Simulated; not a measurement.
# Br6Tl2, HSE06: a self-consistent calculation at fixed positions

Program: an electronic-structure code (development build), plane waves with its own PAW datasets. The cell is a known structure type with other elements put in, then strained and with its atoms displaced. It was generated, and needn't be a real material.

## Input

Lengths are in Å, energies in eV and positions fractional. Keys for the starting density, mixing and convergence are left out.

```yaml
crystal:
  lattice:
    - [3.478424, 6.12761, -0.036845]
    - [3.218244, -5.977064, 0.118197]
    - [2.162508, 0.129531, -6.205981]
  atoms:
    - { symbol: Br, position: [0.219991, 0.224481, 0.79801] }
    - { symbol: Br, position: [0.785389, 0.776512, 0.199913] }
    - { symbol: Br, position: [0.961124, 0.593292, 0.739185] }
    - { symbol: Br, position: [0.412492, 0.044285, 0.259192] }
    - { symbol: Br, position: [0.035737, 0.398492, 0.262935] }
    - { symbol: Br, position: [0.59475, 0.956265, 0.731131] }
    - { symbol: Tl, position: [0.184378, 0.833651, 0.996223] }
    - { symbol: Tl, position: [0.83152, 0.176671, 0.002631] }
kpoints:
  mp_grid: { grid: [2, 2, 2], shift: [0, 0, 0] }
magnetization:
  spin_polarized: false
scf:
  occupations: { method: fermi_dirac }
hamiltonian:
  pseudopotentials: { kind: paw }
  xc: hse06
basis:
  ecutwfc: 420
```

## Result

The hybrid ran on the mesh above. Its free energy and density were then corrected to a 3×3×3 mesh, by adding the change that a PBE run showed between the two meshes.

- Free energy: -39608.5871 eV per cell, -4951.0734 eV per atom (its zero depends on the PAW datasets)
- Valence electrons: 68
- k-points at the start of the run: 8
- Spin: not polarised

Electrons near each atom are the smooth valence density's integral over a sphere (radii in Å: Br 1.40, Tl 1.40). The spheres may overlap, only waves up to 11 Å⁻¹ are summed, and the values aren't ionic charges.

| Atom | Electrons |
|---|---|
| Br 1 | 6.14 |
| Br 2 | 6.13 |
| Br 3 | 6.10 |
| Br 4 | 6.10 |
| Br 5 | 6.12 |
| Br 6 | 6.08 |
| Tl 7 | 11.26 |
| Tl 8 | 11.27 |

Long-wave Fourier components of the smooth valence density, as its integral over the cell times exp(-iG·r), in electrons:

| h k l | d, Å | Re | Im |
|---|---|---|---|
| 0 0 1 | 6.230 | 23.3 | 0.08 |
| 1 -1 0 | 6.046 | -15.8 | 0.34 |
| 1 0 0 | 5.699 | 12.9 | -0.18 |
| 0 1 0 | 5.545 | 13.0 | -0.56 |
| 1 0 1 | 5.010 | 11.5 | -0.59 |
| 0 1 1 | 4.824 | 10.1 | -0.41 |
| 1 -1 1 | 4.397 | -6.92 | -0.11 |
| 1 -1 -1 | 4.283 | -6.70 | -0.14 |
| 1 0 -1 | 3.694 | 6.28 | -0.43 |
| 0 1 -1 | 3.686 | 7.54 | -0.12 |
| 2 -1 0 | 3.455 | -15.9 | 0.96 |
| 1 -2 0 | 3.353 | -16.4 | -0.21 |
| 2 -1 1 | 3.307 | 4.46 | 0.63 |
| 1 1 1 | 3.279 | 11.9 | -1.25 |

This state isn't known to be the ground state.
